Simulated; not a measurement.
# O8Ga2P2, LDA: a self-consistent calculation at fixed positions

Program: an electronic-structure code (development build), plane waves with its own PAW datasets. The cell is a slab in vacuum. It was generated, and needn't be a real material.

## Input

Lengths are in Å, energies in eV and positions fractional. Keys for the starting density, mixing and convergence are left out.

```yaml
crystal:
  lattice:
    - [4.951497, 0.0, 0.0]
    - [0.289941, 6.727025, 0.0]
    - [0.0, 0.0, 21.81798285]
  atoms:
    - { symbol: O, position: [0.178808, 0.814831, 0.43766801] }
    - { symbol: O, position: [0.847855, 0.320755, 0.56141337] }
    - { symbol: O, position: [0.230863, 0.18844, 0.42674029] }
    - { symbol: O, position: [0.796391, 0.697216, 0.57325971] }
    - { symbol: O, position: [0.28258, 0.043955, 0.52814566] }
    - { symbol: O, position: [0.742682, 0.537477, 0.47557474] }
    - { symbol: O, position: [0.624913, 0.968115, 0.44991317] }
    - { symbol: O, position: [0.408002, 0.473505, 0.55351557] }
    - { symbol: Ga, position: [0.822089, 0.758189, 0.42957117] }
    - { symbol: Ga, position: [0.217055, 0.252652, 0.57150591] }
    - { symbol: P, position: [0.332838, 0.996653, 0.45821288] }
    - { symbol: P, position: [0.717526, 0.50643, 0.54279301] }
kpoints:
  mp_grid: { grid: [4, 3, 1], shift: [0.0, 0.5, 0.0] }
magnetization:
  spin_polarized: false
scf:
  occupations: { method: fermi_dirac }
hamiltonian:
  pseudopotentials: { kind: paw }
  xc: lda
basis:
  ecutwfc: 420
```

## Result

- Free energy: -13305.6322 eV per cell, -1108.8027 eV per atom (its zero depends on the PAW datasets)
- Energy extrapolated to zero smearing: -13305.5813 eV per cell
- Valence electrons: 84
- k-points at the start of the run: 7
- Spin: not polarised

Electrons near each atom are the smooth valence density's integral over a sphere (radii in Å: O 0.95, Ga 1.40, P 1.39). The spheres may overlap, only waves up to 11 Å⁻¹ are summed, and the values aren't ionic charges.

| Atom | Electrons |
|---|---|
| O 1 | 5.89 |
| O 2 | 5.99 |
| O 3 | 5.78 |
| O 4 | 5.80 |
| O 5 | 5.93 |
| O 6 | 5.94 |
| O 7 | 6.01 |
| O 8 | 5.83 |
| Ga 9 | 12.95 |
| Ga 10 | 12.97 |
| P 11 | 10.03 |
| P 12 | 10.56 |

Long-wave Fourier components of the smooth valence density, as its integral over the cell times exp(-iG·r), in electrons:

| h k l | d, Å | Re | Im |
|---|---|---|---|
| 0 0 1 | 21.818 | -77.5 | 0.35 |
| 0 0 2 | 10.909 | 59.7 | -0.60 |
| 0 0 3 | 7.273 | -34.5 | 0.67 |
| 0 1 0 | 6.727 | 0.36 | 0.36 |
| 0 1 1 | 6.428 | 9.40 | -8.03 |
| 0 1 -1 | 6.428 | -10.0 | 7.32 |
| 0 1 2 | 5.726 | -17.4 | 14.0 |
| 0 1 -2 | 5.726 | 17.9 | -13.4 |
| 0 0 4 | 5.455 | 7.53 | -0.56 |
| 1 0 0 | 4.947 | 2.78 | -0.23 |
| 0 1 3 | 4.938 | 22.4 | -17.2 |
| 0 1 -3 | 4.938 | -22.6 | 16.6 |
| 1 0 1 | 4.824 | 0.56 | -0.52 |
| 1 0 -1 | 4.824 | -4.63 | 0.66 |

This state isn't known to be the ground state.
